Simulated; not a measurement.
# Ru3S2Sn2, r2SCAN: a self-consistent calculation at fixed positions

Program: an electronic-structure code (development build), plane waves with its own PAW datasets. The cell is a known structure type with other elements put in, at an estimated volume. It was generated, and needn't be a real material.

## Input

Lengths are in Å, energies in eV and positions fractional. Keys for the starting density, mixing and convergence are left out.

```yaml
crystal:
  lattice:
    - [2.768681, 4.795491, 0.0]
    - [-2.768681, 4.795491, 0.0]
    - [0.0, -3.19699, 4.522788]
  atoms:
    - { symbol: Ru, position: [0.0, 0.0, 0.5] }
    - { symbol: Ru, position: [0.5, 0.0, 0.5] }
    - { symbol: Ru, position: [0.0, 0.5, 0.5] }
    - { symbol: S, position: [0.283, 0.283, 0.849] }
    - { symbol: S, position: [0.717, 0.717, 0.151] }
    - { symbol: Sn, position: [0.5, 0.5, 0.5] }
    - { symbol: Sn, position: [0.0, 0.0, 0.0] }
kpoints:
  mp_grid: { grid: [4, 4, 4], shift: [0.0, 0.0, 0.0] }
magnetization:
  spin_polarized: false
scf:
  occupations: { method: methfessel_paxton, width: 0.1071 }
  lower_state_search: "off"
hamiltonian:
  pseudopotentials: { kind: paw }
  xc: r2scan
basis:
  ecutwfc: 500
```

## Result

- Free energy: -31562.7843 eV per cell, -4508.9692 eV per atom (its zero depends on the PAW datasets)
- Energy extrapolated to zero smearing: -31562.7830 eV per cell
- Valence electrons: 88
- k-points at the start of the run: 13
- Spin: not polarised

Electrons near each atom are the smooth valence density's integral over a sphere (radii in Å: Ru 1.40, S 1.32, Sn 1.40). The spheres may overlap, only waves up to 11 Å⁻¹ are summed, and the values aren't ionic charges.

| Atom | Electrons |
|---|---|
| Ru 1 | 15.59 |
| Ru 2 | 15.59 |
| Ru 3 | 15.59 |
| S 4 | 5.78 |
| S 5 | 5.78 |
| Sn 6 | 12.29 |
| Sn 7 | 12.27 |

Long-wave Fourier components of the smooth valence density, as its integral over the cell times exp(-iG·r), in electrons:

| h k l | d, Å | Re | Im |
|---|---|---|---|
| 0 0 1 | 4.523 | -33.2 | 0.00 |
| 1 1 -1 | 4.521 | 11.0 | 0.00 |
| 0 1 0 | 4.521 | 11.0 | 0.00 |
| 1 0 0 | 4.521 | 11.0 | 0.00 |
| 0 1 -1 | 3.916 | 1.23 | 0.00 |
| 1 0 -1 | 3.916 | 1.23 | 0.00 |
| 1 1 0 | 3.916 | 1.23 | 0.00 |
| 0 1 1 | 2.769 | 9.13 | 0.00 |
| 1 0 1 | 2.769 | 9.13 | 0.00 |
| 1 1 -2 | 2.769 | 9.13 | 0.00 |
| 1 2 -1 | 2.769 | 10.5 | 0.00 |
| 2 1 -1 | 2.769 | 10.5 | 0.00 |
| 1 -1 0 | 2.769 | 10.5 | 0.00 |
| 0 1 -2 | 2.362 | 4.55 | 0.00 |

This state isn't known to be the ground state.
